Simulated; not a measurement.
# RbMnZr2F11Br, PBE: a self-consistent calculation at fixed positions

Program: an electronic-structure code (development build), plane waves with its own PAW datasets. The cell is a crystal's, with a point defect. It was generated, and needn't be a real material.

## Input

Lengths are in Å, energies in eV and positions fractional. Keys for the starting density, mixing and convergence are left out.

```yaml
crystal:
  lattice:
    - [4.856508, 3.555655, 0.036829]
    - [4.986421, -3.730745, -0.04338]
    - [3.705115, -0.148332, -7.360621]
  atoms:
    - { symbol: Rb, position: [0.001149, 0.001621, 0.996845] }
    - { symbol: Mn, position: [0.001866, 0.002892, 0.506907] }
    - { symbol: Zr, position: [0.508948, 0.48962, 0.768819] }
    - { symbol: Zr, position: [0.490871, 0.500353, 0.238684] }
    - { symbol: F, position: [0.505795, 0.50012, 0.49662] }
    - { symbol: F, position: [0.335413, 0.673239, 0.002285] }
    - { symbol: F, position: [0.666612, 0.328095, 0.997471] }
    - { symbol: F, position: [0.252118, 0.251826, 0.346749] }
    - { symbol: F, position: [0.740539, 0.740251, 0.643552] }
    - { symbol: F, position: [0.272091, 0.25626, 0.895616] }
    - { symbol: F, position: [0.746741, 0.726579, 0.107208] }
    - { symbol: F, position: [0.222524, 0.804871, 0.696093] }
    - { symbol: F, position: [0.20913, 0.777056, 0.298823] }
    - { symbol: F, position: [0.772523, 0.199984, 0.305266] }
    - { symbol: F, position: [0.805426, 0.220053, 0.687621] }
    - { symbol: Br, position: [0.454256, 0.088083, 0.549495] }
kpoints:
  mp_grid: { grid: [3, 3, 3], shift: [0.5, 0.0, 0.0] }
magnetization:
  spin_polarized: false
scf:
  occupations: { method: fermi_dirac }
  lower_state_search: "off"
hamiltonian:
  pseudopotentials: { kind: paw }
  xc: pbe
basis:
  ecutwfc: 420
```

## Result

- Free energy: -27218.0866 eV per cell, -1701.1304 eV per atom (its zero depends on the PAW datasets)
- Energy extrapolated to zero smearing: -27217.8999 eV per cell
- Valence electrons: 132
- k-points at the start of the run: 14
- Spin: not polarised

Electrons near each atom are the smooth valence density's integral over a sphere (radii in Å: Rb 1.40, Mn 1.40, Zr 1.40, F 0.96, Br 1.40). The spheres may overlap, only waves up to 11 Å⁻¹ are summed, and the values aren't ionic charges.

| Atom | Electrons |
|---|---|
| Rb 1 | 7.63 |
| Mn 2 | 13.76 |
| Zr 3 | 9.80 |
| Zr 4 | 9.88 |
| F 5 | 6.73 |
| F 6 | 6.71 |
| F 7 | 6.72 |
| F 8 | 6.71 |
| F 9 | 6.69 |
| F 10 | 6.70 |
| F 11 | 6.69 |
| F 12 | 6.69 |
| F 13 | 6.68 |
| F 14 | 6.70 |
| F 15 | 6.68 |
| Br 16 | 6.14 |

Long-wave Fourier components of the smooth valence density, as its integral over the cell times exp(-iG·r), in electrons:

| h k l | d, Å | Re | Im |
|---|---|---|---|
| 0 0 1 | 7.357 | -9.59 | 1.85 |
| 0 1 0 | 5.668 | -1.36 | -3.82 |
| 1 0 0 | 5.548 | -12.0 | -1.51 |
| 0 1 1 | 5.356 | -14.7 | 5.66 |
| 1 0 1 | 5.138 | -8.24 | -0.19 |
| 1 1 1 | 4.853 | -1.62 | -1.02 |
| 1 1 0 | 4.394 | 48.2 | -0.11 |
| 1 0 -1 | 3.951 | -3.63 | 0.69 |
| 0 1 -1 | 3.942 | -12.6 | 0.05 |
| 1 1 2 | 3.778 | -4.33 | 2.02 |
| 0 0 2 | 3.678 | 5.08 | -3.06 |
| 1 -1 0 | 3.641 | 30.0 | -4.46 |
| 0 1 2 | 3.638 | 38.0 | -4.48 |
| 1 0 2 | 3.530 | 31.7 | -0.19 |

This state isn't known to be the ground state.
